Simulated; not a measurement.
# CaMg2As2, r2SCAN: a self-consistent calculation at fixed positions

Program: an electronic-structure code (development build), plane waves with its own PAW datasets. The cell is a known structure type with other elements put in, at an estimated volume, with no exact symmetry. It was generated, and needn't be a real material.

## Input

Lengths are in Å, energies in eV and positions fractional. Keys for the starting density, mixing and convergence are left out.

```yaml
crystal:
  lattice:
    - [4.41852793, 0.18073909, -0.01215909]
    - [-2.05273871, 3.67062426, -0.03139056]
    - [-0.01977853, -0.07037826, 7.19622588]
  atoms:
    - { symbol: Ca, position: [0.9618, 0.972435, 0.011055] }
    - { symbol: Mg, position: [0.360859, 0.672142, 0.618111] }
    - { symbol: Mg, position: [0.714447, 0.350536, 0.370793] }
    - { symbol: As, position: [0.328993, 0.686403, 0.233743] }
    - { symbol: As, position: [0.689825, 0.383644, 0.752627] }
kpoints:
  mp_grid: { grid: [5, 5, 3], shift: [0.0, 0.0, 0.0] }
magnetization:
  spin_polarized: false
scf:
  occupations: { method: tetrahedron }
  lower_state_search: "off"
hamiltonian:
  pseudopotentials: { kind: paw }
  xc: r2scan
basis:
  ecutwfc: 500
```

## Result

- Free energy: -15408.8460 eV per cell, -3081.7692 eV per atom (its zero depends on the PAW datasets)
- Valence electrons: 60
- k-points at the start of the run: 38
- Spin: not polarised

Electrons near each atom are the smooth valence density's integral over a sphere (radii in Å: Ca 1.40, Mg 1.40, As 1.40). The spheres may overlap, only waves up to 11 Å⁻¹ are summed, and the values aren't ionic charges.

| Atom | Electrons |
|---|---|
| Ca 1 | 8.40 |
| Mg 2 | 8.95 |
| Mg 3 | 8.92 |
| As 4 | 14.24 |
| As 5 | 14.22 |

Long-wave Fourier components of the smooth valence density, as the integral over the cell of the density times exp(-iG·r), in electrons:

| h k l | d, Å | Re | Im |
|---|---|---|---|
| 0 0 1 | 7.195 | -2.71 | -0.95 |
| 1 0 0 | 3.944 | -10.3 | 3.84 |
| 0 1 0 | 3.751 | -14.9 | 4.69 |
| 1 -1 0 | 3.670 | -12.5 | -0.09 |
| 0 0 2 | 3.598 | -15.9 | -2.82 |
| 1 0 -1 | 3.479 | 21.0 | 1.17 |
| 1 0 1 | 3.438 | -0.66 | -1.43 |
| 0 1 -1 | 3.353 | 2.42 | 4.76 |
| 0 1 1 | 3.300 | 19.4 | -2.23 |
| 1 -1 1 | 3.277 | 20.4 | 4.11 |
| 1 -1 -1 | 3.262 | 0.74 | -4.28 |
| 1 0 -2 | 2.677 | 25.8 | -3.14 |
| 1 0 2 | 2.640 | -1.15 | 2.68 |
| 0 1 -2 | 2.622 | 1.84 | 0.48 |

This state isn't known to be the ground state.
